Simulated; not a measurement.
# NaAs, a composed functional: a self-consistent calculation at fixed positions

Program: an electronic-structure code (development build), plane waves with its own PAW datasets. The cell is a known structure type with other elements put in, at an estimated volume. It was generated, and needn't be a real material.

## Input

Lengths are in Å, energies in eV and positions fractional. Keys for the starting density, mixing and convergence are left out.

```yaml
crystal:
  lattice:
    - [0.0, 2.783267, 2.783267]
    - [2.783267, 0.0, 2.783267]
    - [2.783267, 2.783267, 0.0]
  atoms:
    - { symbol: Na, position: [0.0, 0.0, 0.0] }
    - { symbol: As, position: [0.5, 0.5, 0.5] }
kpoints:
  mp_grid: { grid: [6, 6, 6], shift: [0.0, 0.0, 0.0] }
magnetization:
  spin_polarized: false
scf:
  occupations: { method: fermi_dirac }
  lower_state_search: "off"
hamiltonian:
  pseudopotentials: { kind: paw }
  xc: { exchange: { slater: 0.49, b88: 0.51 }, correlation: pbe }
basis:
  ecutwfc: 420
```

## Result

- Free energy: -6274.2340 eV per cell, -3137.1170 eV per atom (its zero depends on the PAW datasets)
- Energy extrapolated to zero smearing: -6274.1985 eV per cell
- Valence electrons: 24
- k-points at the start of the run: 16
- Spin: not polarised

Electrons near each atom are the smooth valence density's integral over a sphere (radii in Å: Na 1.40, As 1.40). The spheres may overlap, only waves up to 11 Å⁻¹ are summed, and the values aren't ionic charges.

| Atom | Electrons |
|---|---|
| Na 1 | 8.52 |
| As 2 | 13.73 |

Long-wave Fourier components of the smooth valence density, as the integral over the cell of the density times exp(-iG·r), in electrons:

| h k l | d, Å | Re | Im |
|---|---|---|---|
| 0 0 1 | 3.214 | -3.60 | 0.00 |
| 0 1 0 | 3.214 | -3.60 | 0.00 |
| 1 0 0 | 3.214 | -3.60 | 0.00 |
| 1 1 1 | 3.214 | -3.60 | 0.00 |
| 0 1 1 | 2.783 | 15.9 | 0.00 |
| 1 0 1 | 2.783 | 15.9 | 0.00 |
| 1 1 0 | 2.783 | 15.9 | 0.00 |
| 0 1 -1 | 1.968 | 12.3 | 0.00 |
| 1 0 -1 | 1.968 | 12.3 | 0.00 |
| 1 1 2 | 1.968 | 12.3 | 0.00 |
| 1 2 1 | 1.968 | 12.3 | 0.00 |
| 1 -1 0 | 1.968 | 12.3 | 0.00 |
| 2 1 1 | 1.968 | 12.3 | 0.00 |
| 1 1 -1 | 1.678 | -1.35 | 0.00 |

This state isn't known to be the ground state.
